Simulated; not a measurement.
# Se6In6, PBE: a self-consistent calculation at fixed positions

Program: an electronic-structure code (development build), plane waves with its own PAW datasets. The cell is a slab in vacuum. It was generated, and needn't be a real material.

## Input

Lengths are in Å, energies in eV and positions fractional. Keys for the starting density, mixing and convergence are left out.

```yaml
crystal:
  lattice:
    - [8.517896, 0.0, 0.0]
    - [0.072046, -4.039214, 0.0]
    - [0.0, 0.0, 23.58311759]
  atoms:
    - { symbol: Se, position: [0.79904, 0.208792, 0.39849475] }
    - { symbol: Se, position: [0.715501, 0.609848, 0.54263631] }
    - { symbol: Se, position: [0.65263, 0.133128, 0.68188622] }
    - { symbol: Se, position: [0.472163, 0.771589, 0.31811378] }
    - { symbol: Se, position: [0.385155, 0.133965, 0.45186192] }
    - { symbol: Se, position: [0.32283, 0.69915, 0.60489527] }
    - { symbol: In, position: [0.953099, 0.739231, 0.36241899] }
    - { symbol: In, position: [0.92069, 0.16722, 0.50477852] }
    - { symbol: In, position: [0.791865, 0.742607, 0.64038411] }
    - { symbol: In, position: [0.287845, 0.694157, 0.39359344] }
    - { symbol: In, position: [0.21324, 0.265531, 0.5446591] }
    - { symbol: In, position: [0.14835, 0.653502, 0.67634867] }
kpoints:
  mp_grid: { grid: [2, 5, 1], shift: [0.0, 0.5, 0.0] }
magnetization:
  spin_polarized: false
scf:
  occupations: { method: fermi_dirac }
hamiltonian:
  pseudopotentials: { kind: paw }
  xc: pbe
basis:
  ecutwfc: 420
```

## Result

- Free energy: -66400.3206 eV per cell, -5533.3600 eV per atom (its zero depends on the PAW datasets)
- Energy extrapolated to zero smearing: -66400.2229 eV per cell
- Valence electrons: 174
- k-points at the start of the run: 6
- Spin: not polarised

Electrons near each atom are the smooth valence density's integral over a sphere (radii in Å: Se 1.40, In 1.40). The spheres may overlap, only waves up to 11 Å⁻¹ are summed, and the values aren't ionic charges.

| Atom | Electrons |
|---|---|
| Se 1 | 15.04 |
| Se 2 | 15.00 |
| Se 3 | 15.16 |
| Se 4 | 14.86 |
| Se 5 | 15.05 |
| Se 6 | 15.26 |
| In 7 | 11.47 |
| In 8 | 11.44 |
| In 9 | 11.72 |
| In 10 | 11.62 |
| In 11 | 11.53 |
| In 12 | 11.55 |

Long-wave Fourier components of the smooth valence density, as its integral over the cell times exp(-iG·r), in electrons:

| h k l | d, Å | Re | Im |
|---|---|---|---|
| 0 0 1 | 23.583 | -126 | 7.34 |
| 0 0 2 | 11.792 | 28.1 | -4.36 |
| 1 0 0 | 8.517 | -8.64 | 3.42 |
| 1 0 1 | 8.010 | -3.56 | 3.91 |
| 1 0 -1 | 8.010 | 7.87 | -4.81 |
| 0 0 3 | 7.861 | 37.4 | -4.91 |
| 1 0 2 | 6.904 | 11.5 | -5.67 |
| 1 0 -2 | 6.904 | 5.01 | -3.84 |
| 0 0 4 | 5.896 | -34.2 | 6.85 |
| 1 0 3 | 5.776 | -4.12 | -0.39 |
| 1 0 -3 | 5.776 | -12.4 | 10.8 |
| 1 0 4 | 4.848 | -6.91 | 4.97 |
| 1 0 -4 | 4.848 | 3.81 | -1.81 |
| 0 0 5 | 4.717 | -2.10 | 4.68 |

This state isn't known to be the ground state.
